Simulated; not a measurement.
# Rh2InDy, r2SCAN: a self-consistent calculation at fixed positions

Program: an electronic-structure code (development build), plane waves with its own PAW datasets. The cell is a known structure type with other elements put in, then strained and with its atoms displaced. It was generated, and needn't be a real material.

## Input

Lengths are in Å, energies in eV and positions fractional. Keys for the starting density, mixing and convergence are left out.

```yaml
crystal:
  lattice:
    - [-0.036825, 3.42216, 3.428116]
    - [3.283305, 0.033849, 3.357442]
    - [3.33117, 3.399352, -0.014017]
  atoms:
    - { symbol: Rh, position: [0.235442, 0.242656, 0.259738] }
    - { symbol: Rh, position: [0.748558, 0.751963, 0.755445] }
    - { symbol: In, position: [0.003752, 0.002234, 0.986151] }
    - { symbol: Dy, position: [0.49807, 0.497278, 0.502568] }
kpoints:
  mp_grid: { grid: [5, 5, 5], shift: [0.0, 0.5, 0.0] }
magnetization:
  spin_polarized: false
scf:
  occupations: { method: gaussian, width: 0.0355 }
  lower_state_search: standard
hamiltonian:
  pseudopotentials: { kind: paw }
  xc: r2scan
basis:
  ecutwfc: 500
```

## Result

- Free energy: -29058.3666 eV per cell, -7264.5917 eV per atom (its zero depends on the PAW datasets)
- Energy extrapolated to zero smearing: -29058.3563 eV per cell
- Valence electrons: 67
- k-points at the start of the run: 63
- Spin: not polarised

Electrons near each atom are the smooth valence density's integral over a sphere (radii in Å: Rh 1.40, In 1.40, Dy 1.40). The spheres may overlap, only waves up to 11 Å⁻¹ are summed, and the values aren't ionic charges.

| Atom | Electrons |
|---|---|
| Rh 1 | 16.18 |
| Rh 2 | 16.18 |
| In 3 | 11.52 |
| Dy 4 | 17.94 |

Long-wave Fourier components of the smooth valence density, as its integral over the cell times exp(-iG·r), in electrons:

| h k l | d, Å | Re | Im |
|---|---|---|---|
| 1 0 0 | 3.944 | -4.55 | -0.34 |
| 0 0 1 | 3.910 | -5.99 | 1.05 |
| 1 1 1 | 3.887 | -7.08 | 0.23 |
| 0 1 0 | 3.836 | -4.82 | -0.36 |
| 1 1 0 | 3.399 | -1.51 | -1.51 |
| 1 0 1 | 3.393 | -1.62 | 0.42 |
| 0 1 1 | 3.325 | -1.57 | 1.34 |
| 2 1 1 | 2.422 | 33.8 | 1.63 |
| 1 0 -1 | 2.407 | 33.6 | 1.32 |
| 0 1 -1 | 2.381 | 33.2 | 0.84 |
| 1 1 2 | 2.379 | 33.2 | 0.29 |
| 1 -1 0 | 2.371 | 33.1 | 0.45 |
| 1 2 1 | 2.347 | 32.7 | 1.12 |
| 2 1 0 | 2.068 | -5.54 | -0.87 |

This state isn't known to be the ground state.
